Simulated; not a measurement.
# H4O8S2, r2SCAN: a self-consistent calculation at fixed positions

Program: an electronic-structure code (development build), plane waves with its own PAW datasets. The cell is disordered. It was generated, and needn't be a real material.

## Input

Lengths are in Å, energies in eV and positions fractional. Keys for the starting density, mixing and convergence are left out.

```yaml
crystal:
  lattice:
    - [6.127916, 0.004784, -0.256715]
    - [0.107021, 5.597469, -0.71498]
    - [-0.843123, -0.209797, 5.2507]
  atoms:
    - { symbol: H, position: [0.934783, 0.595877, 0.00697] }
    - { symbol: H, position: [0.177247, 0.524193, 0.880936] }
    - { symbol: H, position: [0.426467, 0.868322, 0.466078] }
    - { symbol: H, position: [0.274727, 0.270002, 0.010323] }
    - { symbol: O, position: [0.975749, 0.02797, 0.78185] }
    - { symbol: O, position: [0.244042, 0.236281, 0.61646] }
    - { symbol: O, position: [0.484561, 0.173112, 0.321811] }
    - { symbol: O, position: [0.217812, 0.572487, 0.393948] }
    - { symbol: S, position: [0.60349, 0.582455, 0.184008] }
    - { symbol: S, position: [0.892253, 0.030716, 0.263931] }
    - { symbol: O, position: [0.659543, 0.276033, 0.758928] }
    - { symbol: O, position: [0.248997, 0.862047, 0.077696] }
    - { symbol: O, position: [0.914399, 0.466495, 0.575041] }
    - { symbol: O, position: [0.541926, 0.914523, 0.862412] }
kpoints:
  mp_grid: { grid: [3, 3, 4], shift: [0.0, 0.0, 0.0] }
magnetization:
  spin_polarized: false
scf:
  occupations: { method: fermi_dirac }
  lower_state_search: "off"
hamiltonian:
  pseudopotentials: { kind: paw }
  xc: r2scan
basis:
  ecutwfc: 500
```

## Result

- Free energy: -6372.0518 eV per cell, -455.1466 eV per atom (its zero depends on the PAW datasets)
- Energy extrapolated to zero smearing: -6371.8416 eV per cell
- Valence electrons: 64
- k-points at the start of the run: 19
- Spin: not polarised

Electrons near each atom are the smooth valence density's integral over a sphere (radii in Å: H 0.66, O 0.95, S 1.32). The spheres may overlap, only waves up to 11 Å⁻¹ are summed, and the values aren't ionic charges.

| Atom | Electrons |
|---|---|
| H 1 | 0.34 |
| H 2 | 0.34 |
| H 3 | 0.30 |
| H 4 | 0.32 |
| O 5 | 5.10 |
| O 6 | 5.10 |
| O 7 | 5.14 |
| O 8 | 5.13 |
| S 9 | 4.56 |
| S 10 | 4.48 |
| O 11 | 5.07 |
| O 12 | 5.14 |
| O 13 | 5.12 |
| O 14 | 5.13 |

Long-wave Fourier components of the smooth valence density, as its integral over the cell times exp(-iG·r), in electrons:

| h k l | d, Å | Re | Im |
|---|---|---|---|
| 1 0 0 | 6.010 | -2.08 | -3.00 |
| 0 1 0 | 5.564 | 4.96 | -6.56 |
| 0 0 1 | 5.143 | -3.14 | 2.21 |
| 1 0 -1 | 4.358 | -0.12 | -2.06 |
| 0 1 -1 | 4.133 | 2.50 | 6.07 |
| 1 -1 0 | 4.101 | -5.78 | -1.50 |
| 1 1 0 | 4.066 | 1.41 | 1.02 |
| 1 1 -1 | 3.678 | 2.95 | -2.46 |
| 1 0 1 | 3.573 | -9.88 | 6.59 |
| 0 1 1 | 3.499 | 16.8 | 12.1 |
| 1 -1 -1 | 3.227 | 1.86 | -0.65 |
| 1 -1 1 | 3.186 | -1.26 | -0.34 |
| 2 0 0 | 3.005 | 0.76 | -1.72 |
| 1 1 1 | 2.855 | 10.6 | -6.81 |

This state isn't known to be the ground state.
